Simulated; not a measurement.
# Zn3Y, a composed functional: a self-consistent calculation at fixed positions

Program: an electronic-structure code (development build), plane waves with its own PAW datasets. The cell is a known structure type with other elements put in, then strained and with its atoms displaced. It was generated, and needn't be a real material.

## Input

Lengths are in Å, energies in eV and positions fractional. Keys for the starting density, mixing and convergence are left out.

```yaml
crystal:
  lattice:
    - [4.010136, 0.057635, -0.016832]
    - [0.057635, 4.008246, -0.025442]
    - [-0.016832, -0.025442, 3.924052]
  atoms:
    - { symbol: Zn, position: [0.003769, 0.466924, 0.503905] }
    - { symbol: Zn, position: [0.571749, 0.932357, 0.557747] }
    - { symbol: Zn, position: [0.492608, 0.539902, 0.024574] }
    - { symbol: "Y", position: [0.018523, 0.971068, 0.968431] }
kpoints:
  mp_grid: { grid: [5, 5, 5], shift: [0.0, 0.5, 0.0] }
magnetization:
  spin_polarized: false
scf:
  occupations: { method: fermi_dirac }
  lower_state_search: "off"
hamiltonian:
  pseudopotentials: { kind: paw }
  xc: { exchange: r2scan, correlation: pbesol }
basis:
  ecutwfc: 500
```

## Result

- Free energy: -13857.4722 eV per cell, -3464.3680 eV per atom (its zero depends on the PAW datasets)
- Energy extrapolated to zero smearing: -13857.4338 eV per cell
- Valence electrons: 47
- k-points at the start of the run: 63
- Spin: not polarised

Electrons near each atom are the smooth valence density's integral over a sphere (radii in Å: Zn 1.40, Y 1.40). The spheres may overlap, only waves up to 11 Å⁻¹ are summed, and the values aren't ionic charges.

| Atom | Electrons |
|---|---|
| Zn 1 | 11.47 |
| Zn 2 | 11.63 |
| Zn 3 | 11.50 |
| Y 4 | 9.29 |

Long-wave Fourier components of the smooth valence density, as its integral over the cell times exp(-iG·r), in electrons:

| h k l | d, Å | Re | Im |
|---|---|---|---|
| 1 0 0 | 4.009 | -1.70 | 2.73 |
| 0 1 0 | 4.007 | -3.11 | 5.69 |
| 0 0 1 | 3.924 | -2.31 | 3.57 |
| 1 1 0 | 2.875 | -3.32 | -2.62 |
| 0 1 -1 | 2.821 | -1.06 | -3.17 |
| 1 0 -1 | 2.816 | -3.42 | -3.86 |
| 1 -1 0 | 2.794 | -0.72 | 9.11 |
| 1 0 1 | 2.793 | -5.86 | -4.30 |
| 0 1 1 | 2.786 | -3.13 | 6.00 |
| 1 1 -1 | 2.336 | 24.6 | 3.01 |
| 1 1 1 | 2.303 | 23.7 | -3.19 |
| 1 -1 1 | 2.279 | 19.6 | -7.78 |
| 1 -1 -1 | 2.273 | 22.4 | -3.45 |
| 2 0 0 | 2.004 | 19.5 | -5.35 |

This state isn't known to be the ground state.
